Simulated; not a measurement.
# Se4Ho2Rb2, PBE +U: a self-consistent calculation at fixed positions

Program: an electronic-structure code (development build), plane waves with its own PAW datasets. The cell matches entry 4318776 of the Crystallography Open Database, at 0.966 times its volume per atom.

## Input

Lengths are in Å, energies in eV and positions fractional. Keys for the starting density, mixing and convergence are left out.

```yaml
crystal:
  lattice:
    - [4.13886489, 2.38956701, 15.58709824]
    - [-2.06943245, 1.1947835, 7.79354912]
    - [0.0, -2.38957689, 7.79354912]
  atoms:
    - { symbol: Se, position: [0.116195, 0.23239, 0.23239] }
    - { symbol: Se, position: [0.616195, 0.23239, 0.23239] }
    - { symbol: Se, position: [0.383805, 0.76761, 0.76761] }
    - { symbol: Se, position: [0.883805, 0.76761, 0.76761] }
    - { symbol: Ho, position: [0.25, 0.5, 0.5], spin: 4.0 }
    - { symbol: Ho, position: [0.75, 0.5, 0.5], spin: -4.0 }
    - { symbol: Rb, position: [0.0, 0.0, 0.0] }
    - { symbol: Rb, position: [0.5, 0.0, 0.0] }
kpoints:
  mp_grid: { grid: [3, 5, 5], shift: [0.5, 0.0, 0.0] }
magnetization:
  spin_polarized: true
scf:
  occupations: { method: gaussian, width: 0.0371 }
hamiltonian:
  pseudopotentials: { kind: paw }
  xc: pbe
  hubbard:
    projectors: all-electron-ortho-atomic
    sites: [{ species: Ho, l: f, u_eff: 6.47 }]
basis:
  ecutwfc: 420
```

## Result

- Free energy: -51061.9266 eV per cell, -6382.7408 eV per atom (its zero depends on the PAW datasets)
- Energy extrapolated to zero smearing: -51061.9266 eV per cell
- Valence electrons: 124
- k-points at the start of the run: 38 (the crystal's symmetry wasn't imposed)
- Spin: collinear
- Total spin moment of the cell: about 0.0 μB

Electrons near each atom are the smooth valence density's integral over a sphere (radii in Å: Se 1.40, Ho 1.40, Rb 1.40). The spheres may overlap, only waves up to 11 Å⁻¹ are summed, and the values aren't ionic charges. The spin moments are the program's own, from other spheres that don't overlap.

| Atom | Electrons | Spin moment, μB |
|---|---|---|
| Se 1 | 15.15 | 0.00 |
| Se 2 | 15.15 | 0.00 |
| Se 3 | 15.15 | 0.00 |
| Se 4 | 15.15 | 0.00 |
| Ho 5 | 18.72 | 4.00 |
| Ho 6 | 18.72 | -4.00 |
| Rb 7 | 7.50 | 0.00 |
| Rb 8 | 7.50 | 0.00 |

Long-wave Fourier components of the smooth valence density, as its integral over the cell times exp(-iG·r), in electrons:

| h k l | d, Å | Re | Im |
|---|---|---|---|
| 2 1 1 | 7.793 | -42.6 | 0.00 |
| 4 2 2 | 3.897 | 1.99 | 0.00 |
| 2 0 0 | 3.543 | -14.1 | 0.00 |
| 0 1 0 | 3.543 | -14.1 | 0.00 |
| 0 0 1 | 3.543 | -14.1 | 0.00 |
| 0 1 1 | 3.427 | -7.57 | 0.00 |
| 2 0 1 | 3.427 | -7.57 | 0.00 |
| 2 1 0 | 3.427 | -7.57 | 0.00 |
| 2 1 2 | 3.056 | 75.7 | 0.00 |
| 4 1 1 | 3.056 | 75.7 | 0.00 |
| 2 2 1 | 3.056 | 75.7 | 0.00 |
| 2 2 2 | 2.845 | 4.18 | 0.00 |
| 4 1 2 | 2.845 | 4.18 | 0.00 |
| 4 2 1 | 2.845 | 4.18 | 0.00 |

This state isn't known to be the ground state. An open f shell has many self-consistent states, and a run often ends in a higher one.
